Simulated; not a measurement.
# Fe2In4S8, r2SCAN: a self-consistent calculation at fixed positions

Program: an electronic-structure code (development build), plane waves with its own PAW datasets. The cell matches entry 9012326 of the Crystallography Open Database, at 1.030 times its volume per atom.

## Input

Lengths are in Å, energies in eV and positions fractional. Keys for the starting density, mixing and convergence are left out.

```yaml
crystal:
  lattice:
    - [0.0, 5.35128773, 5.35128773]
    - [5.35128773, 0.0, 5.35128773]
    - [5.35128773, 5.35128773, 0.0]
  atoms:
    - { symbol: Fe, position: [0.0, 0.0, 0.0] }
    - { symbol: Fe, position: [0.25, 0.25, 0.25] }
    - { symbol: In, position: [0.625, 0.625, 0.625] }
    - { symbol: In, position: [0.125, 0.625, 0.625] }
    - { symbol: In, position: [0.625, 0.625, 0.125] }
    - { symbol: In, position: [0.625, 0.125, 0.625] }
    - { symbol: S, position: [0.384, 0.384, 0.384] }
    - { symbol: S, position: [0.402, 0.866, 0.866] }
    - { symbol: S, position: [0.384, 0.384, 0.848] }
    - { symbol: S, position: [0.866, 0.402, 0.866] }
    - { symbol: S, position: [0.848, 0.384, 0.384] }
    - { symbol: S, position: [0.866, 0.866, 0.866] }
    - { symbol: S, position: [0.384, 0.848, 0.384] }
    - { symbol: S, position: [0.866, 0.866, 0.402] }
kpoints:
  mp_grid: { grid: [3, 3, 3], shift: [0.0, 0.0, 0.0] }
magnetization:
  spin_polarized: false
scf:
  occupations: { method: fermi_dirac, width: 0.0374 }
  lower_state_search: "off"
hamiltonian:
  pseudopotentials: { kind: paw }
  xc: r2scan
basis:
  ecutwfc: 500
```

## Result

- Free energy: -38668.8876 eV per cell, -2762.0634 eV per atom (its zero depends on the PAW datasets)
- Energy extrapolated to zero smearing: -38668.8391 eV per cell
- Valence electrons: 132
- k-points at the start of the run: 4
- Spin: not polarised

Electrons near each atom are the smooth valence density's integral over a sphere (radii in Å: Fe 1.40, In 1.40, S 1.32). The spheres may overlap, only waves up to 11 Å⁻¹ are summed, and the values aren't ionic charges.

| Atom | Electrons |
|---|---|
| Fe 1 | 15.14 |
| Fe 2 | 15.14 |
| In 3 | 11.47 |
| In 4 | 11.47 |
| In 5 | 11.47 |
| In 6 | 11.47 |
| S 7 | 5.38 |
| S 8 | 5.38 |
| S 9 | 5.38 |
| S 10 | 5.38 |
| S 11 | 5.38 |
| S 12 | 5.38 |
| S 13 | 5.38 |
| S 14 | 5.38 |

Long-wave Fourier components of the smooth valence density, as its integral over the cell times exp(-iG·r), in electrons:

| h k l | d, Å | Re | Im |
|---|---|---|---|
| 0 0 1 | 6.179 | -3.49 | 3.49 |
| 0 1 0 | 6.179 | -3.49 | 3.49 |
| 1 0 0 | 6.179 | -3.49 | 3.49 |
| 1 1 1 | 6.179 | -3.49 | -3.49 |
| 0 1 -1 | 3.784 | 25.6 | 0.00 |
| 1 0 -1 | 3.784 | 25.6 | 0.00 |
| 1 1 2 | 3.784 | 25.6 | 0.00 |
| 1 2 1 | 3.784 | 25.6 | 0.00 |
| 1 -1 0 | 3.784 | 25.6 | 0.00 |
| 2 1 1 | 3.784 | 25.6 | 0.00 |
| 0 1 2 | 3.227 | 22.6 | 22.6 |
| 0 2 1 | 3.227 | 22.6 | 22.6 |
| 1 0 2 | 3.227 | 22.6 | 22.6 |
| 1 1 -1 | 3.227 | 22.6 | -22.6 |

This state isn't known to be the ground state.
